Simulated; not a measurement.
# Bi2Ti4O8Sr2, PBE +U: a self-consistent calculation at fixed positions

Program: an electronic-structure code (development build), plane waves with its own PAW datasets. The cell is a known structure type with other elements put in, at an estimated volume. It was generated, and needn't be a real material.

## Input

Lengths are in Å, energies in eV and positions fractional. Keys for the starting density, mixing and convergence are left out.

```yaml
crystal:
  lattice:
    - [7.2549402, 0.0, 0.0]
    - [0.0, 7.2549402, 0.0]
    - [0.0, 0.0, 4.57253697]
  atoms:
    - { symbol: Bi, position: [0.25, 0.25, 0.4956], spin: 0.0 }
    - { symbol: Bi, position: [0.75, 0.75, 0.5044], spin: 0.0 }
    - { symbol: Ti, position: [0.0, 0.0, 0.0], spin: 1.0 }
    - { symbol: Ti, position: [0.5, 0.0, 0.0], spin: -1.0 }
    - { symbol: Ti, position: [0.5, 0.5, 0.0], spin: 1.0 }
    - { symbol: Ti, position: [0.0, 0.5, 0.0], spin: -1.0 }
    - { symbol: O, position: [0.25, 0.9778, 0.235], spin: 0.0 }
    - { symbol: O, position: [0.5222, 0.25, 0.235], spin: 0.0 }
    - { symbol: O, position: [0.25, 0.5222, 0.235], spin: 0.0 }
    - { symbol: O, position: [0.9778, 0.25, 0.235], spin: 0.0 }
    - { symbol: O, position: [0.75, 0.0222, 0.765], spin: 0.0 }
    - { symbol: O, position: [0.0222, 0.75, 0.765], spin: 0.0 }
    - { symbol: O, position: [0.75, 0.4778, 0.765], spin: 0.0 }
    - { symbol: O, position: [0.4778, 0.75, 0.765], spin: 0.0 }
    - { symbol: Sr, position: [0.75, 0.25, 0.5], spin: 0.0 }
    - { symbol: Sr, position: [0.25, 0.75, 0.5], spin: 0.0 }
kpoints:
  mp_grid: { grid: [3, 3, 4], shift: [0.5, 0.5, 0.5] }
magnetization:
  spin_polarized: true
scf:
  occupations: { method: gaussian, width: 0.1333 }
hamiltonian:
  pseudopotentials: { kind: paw }
  xc: pbe
  hubbard:
    projectors: all-electron-ortho-atomic
    sites: [{ species: Ti, l: d, u_eff: 6.0 }]
basis:
  ecutwfc: 420
```

## Result

- Free energy: -46410.5492 eV per cell, -2900.6593 eV per atom (its zero depends on the PAW datasets)
- Energy extrapolated to zero smearing: -46410.5144 eV per cell
- Valence electrons: 146
- k-points at the start of the run: 8
- Spin: collinear
- Total spin moment of the cell: about 0.0 μB

Electrons near each atom are the smooth valence density's integral over a sphere (radii in Å: Bi 1.40, Ti 1.40, O 0.95, Sr 1.40). The spheres may overlap, only waves up to 11 Å⁻¹ are summed, and the values aren't ionic charges. The spin moments are the program's own, from other spheres that don't overlap.

| Atom | Electrons | Spin moment, μB |
|---|---|---|
| Bi 1 | 12.79 | 0.00 |
| Bi 2 | 12.79 | 0.00 |
| Ti 3 | 10.94 | 1.16 |
| Ti 4 | 10.94 | -1.16 |
| Ti 5 | 10.94 | 1.16 |
| Ti 6 | 10.94 | -1.16 |
| O 7 | 5.78 | 0.00 |
| O 8 | 5.78 | 0.00 |
| O 9 | 5.78 | 0.00 |
| O 10 | 5.78 | 0.00 |
| O 11 | 5.78 | 0.00 |
| O 12 | 5.78 | 0.00 |
| O 13 | 5.78 | 0.00 |
| O 14 | 5.78 | 0.00 |
| Sr 15 | 9.02 | 0.00 |
| Sr 16 | 9.02 | 0.00 |

Long-wave Fourier components of the smooth valence density, as its integral over the cell times exp(-iG·r), in electrons:

| h k l | d, Å | Re | Im |
|---|---|---|---|
| 1 1 0 | 5.130 | -2.07 | 0.00 |
| 1 -1 0 | 5.130 | 2.07 | 0.00 |
| 0 0 1 | 4.572 | 5.45 | 0.00 |
| 0 1 1 | 3.868 | -17.9 | 0.00 |
| 0 1 -1 | 3.868 | 17.9 | 0.00 |
| 1 0 1 | 3.868 | -17.9 | 0.00 |
| 1 0 -1 | 3.868 | 17.9 | 0.00 |
| 0 2 0 | 3.627 | 1.87 | 0.00 |
| 2 0 0 | 3.627 | 1.87 | 0.00 |
| 1 1 1 | 3.413 | 7.22 | 0.00 |
| 1 1 -1 | 3.413 | 7.22 | 0.00 |
| 1 -1 1 | 3.413 | -7.22 | 0.00 |
| 1 -1 -1 | 3.413 | -7.22 | 0.00 |
| 0 2 1 | 2.842 | 51.7 | 0.00 |

This state isn't known to be the ground state.
